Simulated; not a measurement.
# HgZn2, r2SCAN: a self-consistent calculation at fixed positions

Program: an electronic-structure code (development build), plane waves with its own PAW datasets. The cell is a known structure type with other elements put in, then strained and with its atoms displaced. It was generated, and needn't be a real material.

## Input

Lengths are in Å, energies in eV and positions fractional. Keys for the starting density, mixing and convergence are left out.

```yaml
crystal:
  lattice:
    - [0.006021, 3.240144, 3.182919]
    - [3.245093, -0.056784, 3.245724]
    - [3.177925, 3.235781, 0.010384]
  atoms:
    - { symbol: Hg, position: [0.00075, 0.014743, 0.000812] }
    - { symbol: Zn, position: [0.244542, 0.254744, 0.25381] }
    - { symbol: Zn, position: [0.745289, 0.755161, 0.750136] }
kpoints:
  mp_grid: { grid: [5, 5, 5], shift: [0.0, 0.5, 0.0] }
magnetization:
  spin_polarized: false
scf:
  occupations: { method: fermi_dirac }
  lower_state_search: "off"
hamiltonian:
  pseudopotentials: { kind: paw }
  xc: r2scan
basis:
  ecutwfc: 500
```

## Result

- Free energy: -20478.5735 eV per cell, -6826.1912 eV per atom (its zero depends on the PAW datasets)
- Energy extrapolated to zero smearing: -20478.5522 eV per cell
- Valence electrons: 44
- k-points at the start of the run: 63
- Spin: not polarised

Electrons near each atom are the smooth valence density's integral over a sphere (radii in Å: Hg 1.40, Zn 1.40). The spheres may overlap, only waves up to 11 Å⁻¹ are summed, and the values aren't ionic charges.

| Atom | Electrons |
|---|---|
| Hg 1 | 18.69 |
| Zn 2 | 11.00 |
| Zn 3 | 11.00 |

Long-wave Fourier components of the smooth valence density, as its integral over the cell times exp(-iG·r), in electrons:

| h k l | d, Å | Re | Im |
|---|---|---|---|
| 0 1 0 | 3.799 | 14.7 | -1.36 |
| 1 1 1 | 3.712 | 14.6 | -1.49 |
| 1 0 0 | 3.701 | 14.5 | -0.07 |
| 0 0 1 | 3.695 | 14.2 | -0.07 |
| 1 0 1 | 3.266 | -4.22 | -0.48 |
| 1 1 0 | 3.208 | -4.30 | -1.30 |
| 0 1 1 | 3.208 | -4.28 | -0.53 |
| 1 -1 0 | 2.310 | 23.7 | 1.73 |
| 0 1 -1 | 2.307 | 23.7 | -1.09 |
| 1 2 1 | 2.294 | 23.4 | -2.43 |
| 2 1 1 | 2.271 | 23.3 | -0.70 |
| 1 1 2 | 2.267 | 23.3 | -1.33 |
| 1 0 -1 | 2.243 | 23.1 | 0.62 |
| 1 -1 1 | 1.986 | 7.44 | 0.62 |

This state isn't known to be the ground state.
